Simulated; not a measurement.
# Al2P2Mg, RPBE: a self-consistent calculation at fixed positions

Program: an electronic-structure code (development build), plane waves with its own PAW datasets. The cell is a known structure type with other elements put in, then strained and with its atoms displaced. It was generated, and needn't be a real material.

## Input

Lengths are in Å, energies in eV and positions fractional. Keys for the starting density, mixing and convergence are left out.

```yaml
crystal:
  lattice:
    - [3.740784, 0.008223, -0.009489]
    - [-1.863271, 3.241043, 0.000543]
    - [-0.016346, -0.008357, 6.465423]
  atoms:
    - { symbol: Al, position: [0.304535, 0.562524, 0.361209] }
    - { symbol: Al, position: [0.71084, 0.310262, 0.586221] }
    - { symbol: P, position: [0.284696, 0.649261, 0.724075] }
    - { symbol: P, position: [0.649336, 0.240381, 0.267019] }
    - { symbol: Mg, position: [0.077353, 0.109775, 0.994678] }
kpoints:
  mp_grid: { grid: [6, 6, 3], shift: [0.0, 0.0, 0.5] }
magnetization:
  spin_polarized: false
scf:
  occupations: { method: fermi_dirac }
  lower_state_search: "off"
hamiltonian:
  pseudopotentials: { kind: paw }
  xc: rpbe
basis:
  ecutwfc: 420
```

## Result

- Free energy: -4523.6954 eV per cell, -904.7391 eV per atom (its zero depends on the PAW datasets)
- Energy extrapolated to zero smearing: -4523.6563 eV per cell
- Valence electrons: 26
- k-points at the start of the run: 56
- Spin: not polarised

Electrons near each atom are the smooth valence density's integral over a sphere (radii in Å: Al 1.40, P 1.39, Mg 1.40). The spheres may overlap, only waves up to 11 Å⁻¹ are summed, and the values aren't ionic charges.

| Atom | Electrons |
|---|---|
| Al 1 | 2.94 |
| Al 2 | 3.08 |
| P 3 | 5.00 |
| P 4 | 5.24 |
| Mg 5 | 9.06 |

Long-wave Fourier components of the smooth valence density, as its integral over the cell times exp(-iG·r), in electrons:

| h k l | d, Å | Re | Im |
|---|---|---|---|
| 0 0 1 | 6.465 | 4.70 | -0.25 |
| 1 0 0 | 3.247 | 4.40 | -3.81 |
| 0 1 0 | 3.245 | 3.54 | -5.50 |
| 1 -1 0 | 3.235 | 3.34 | 2.24 |
| 0 0 2 | 3.233 | 3.46 | 0.34 |
| 1 0 -1 | 2.908 | 3.86 | -4.23 |
| 0 1 -1 | 2.903 | 8.54 | -3.49 |
| 0 1 1 | 2.897 | 3.32 | -4.91 |
| 1 -1 -1 | 2.897 | 9.27 | 0.89 |
| 1 0 1 | 2.895 | 9.07 | -2.31 |
| 1 -1 1 | 2.889 | 5.75 | 1.63 |
| 1 0 -2 | 2.297 | 6.33 | -3.02 |
| 0 1 -2 | 2.293 | 4.44 | -4.22 |
| 1 -1 -2 | 2.290 | 6.89 | 0.67 |

This state isn't known to be the ground state.
